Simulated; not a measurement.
# HoBi, PBE: a self-consistent calculation at fixed positions

Program: an electronic-structure code (development build), plane waves with its own PAW datasets. The cell is a known structure type with other elements put in, at an estimated volume. It was generated, and needn't be a real material.

## Input

Lengths are in Å, energies in eV and positions fractional. Keys for the starting density, mixing and convergence are left out.

```yaml
crystal:
  lattice:
    - [0.0, 3.080523, 3.080523]
    - [3.080523, 0.0, 3.080523]
    - [3.080523, 3.080523, 0.0]
  atoms:
    - { symbol: Ho, position: [0.0, 0.0, 0.0] }
    - { symbol: Bi, position: [0.5, 0.5, 0.5] }
kpoints:
  mp_grid: { grid: [5, 5, 5], shift: [0.0, 0.0, 0.0] }
magnetization:
  spin_polarized: false
scf:
  occupations: { method: cold, width: 0.2124 }
  lower_state_search: "off"
hamiltonian:
  pseudopotentials: { kind: paw }
  xc: pbe
basis:
  ecutwfc: 420
```

## Result

- Free energy: -23714.5467 eV per cell, -11857.2733 eV per atom (its zero depends on the PAW datasets)
- Energy extrapolated to zero smearing: -23714.4958 eV per cell
- Valence electrons: 36
- k-points at the start of the run: 10
- Spin: not polarised

Electrons near each atom are the smooth valence density's integral over a sphere (radii in Å: Ho 1.40, Bi 1.40). The spheres may overlap, only waves up to 11 Å⁻¹ are summed, and the values aren't ionic charges.

| Atom | Electrons |
|---|---|
| Ho 1 | 18.99 |
| Bi 2 | 13.10 |

Long-wave Fourier components of the smooth valence density, as its integral over the cell times exp(-iG·r), in electrons:

| h k l | d, Å | Re | Im |
|---|---|---|---|
| 0 1 0 | 3.557 | 5.67 | 0.00 |
| 1 0 0 | 3.557 | 5.67 | 0.00 |
| 1 1 1 | 3.557 | 5.67 | 0.00 |
| 0 0 1 | 3.557 | 5.67 | 0.00 |
| 0 1 1 | 3.080 | 21.9 | 0.00 |
| 1 0 1 | 3.080 | 21.9 | 0.00 |
| 1 1 0 | 3.080 | 21.9 | 0.00 |
| 1 1 2 | 2.178 | 15.4 | 0.00 |
| 1 -1 0 | 2.178 | 15.4 | 0.00 |
| 0 1 -1 | 2.178 | 15.4 | 0.00 |
| 1 0 -1 | 2.178 | 15.4 | 0.00 |
| 1 2 1 | 2.178 | 15.4 | 0.00 |
| 2 1 1 | 2.178 | 15.4 | 0.00 |
| 0 2 1 | 1.858 | 4.91 | 0.00 |

This state isn't known to be the ground state.
